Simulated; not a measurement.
# CuBr, r2SCAN: a self-consistent calculation at fixed positions

Program: an electronic-structure code (development build), plane waves with its own PAW datasets. The cell is a known structure type with other elements put in, at an estimated volume. It was generated, and needn't be a real material.

## Input

Lengths are in Å, energies in eV and positions fractional. Keys for the starting density, mixing and convergence are left out.

```yaml
crystal:
  lattice:
    - [4.181978, 0.0, 0.0]
    - [0.0, 4.181978, 0.0]
    - [0.0, 0.0, 4.181978]
  atoms:
    - { symbol: Cu, position: [0.0, 0.0, 0.0] }
    - { symbol: Br, position: [0.5, 0.5, 0.5] }
kpoints:
  mp_grid: { grid: [4, 4, 4], shift: [0.0, 0.0, 0.0] }
magnetization:
  spin_polarized: false
scf:
  occupations: { method: tetrahedron }
  lower_state_search: "off"
hamiltonian:
  pseudopotentials: { kind: paw }
  xc: r2scan
basis:
  ecutwfc: 500
```

## Result

- Free energy: -9422.2460 eV per cell, -4711.1230 eV per atom (its zero depends on the PAW datasets)
- Valence electrons: 26
- k-points at the start of the run: 10
- Spin: not polarised

Electrons near each atom are the smooth valence density's integral over a sphere (radii in Å: Cu 1.40, Br 1.40). The spheres may overlap, only waves up to 11 Å⁻¹ are summed, and the values aren't ionic charges.

| Atom | Electrons |
|---|---|
| Cu 1 | 17.67 |
| Br 2 | 5.87 |

Long-wave Fourier components of the smooth valence density, as the integral over the cell of the density times exp(-iG·r), in electrons:

| h k l | d, Å | Re | Im |
|---|---|---|---|
| 0 0 1 | 4.182 | 11.7 | 0.00 |
| 0 1 0 | 4.182 | 11.7 | 0.00 |
| 1 0 0 | 4.182 | 11.7 | 0.00 |
| 0 1 1 | 2.957 | 17.2 | 0.00 |
| 0 1 -1 | 2.957 | 17.2 | 0.00 |
| 1 0 1 | 2.957 | 17.2 | 0.00 |
| 1 0 -1 | 2.957 | 17.2 | 0.00 |
| 1 1 0 | 2.957 | 17.2 | 0.00 |
| 1 -1 0 | 2.957 | 17.2 | 0.00 |
| 1 1 1 | 2.414 | 11.6 | 0.00 |
| 1 1 -1 | 2.414 | 11.6 | 0.00 |
| 1 -1 1 | 2.414 | 11.6 | 0.00 |
| 1 -1 -1 | 2.414 | 11.6 | 0.00 |
| 0 0 2 | 2.091 | 12.9 | 0.00 |

This state isn't known to be the ground state.
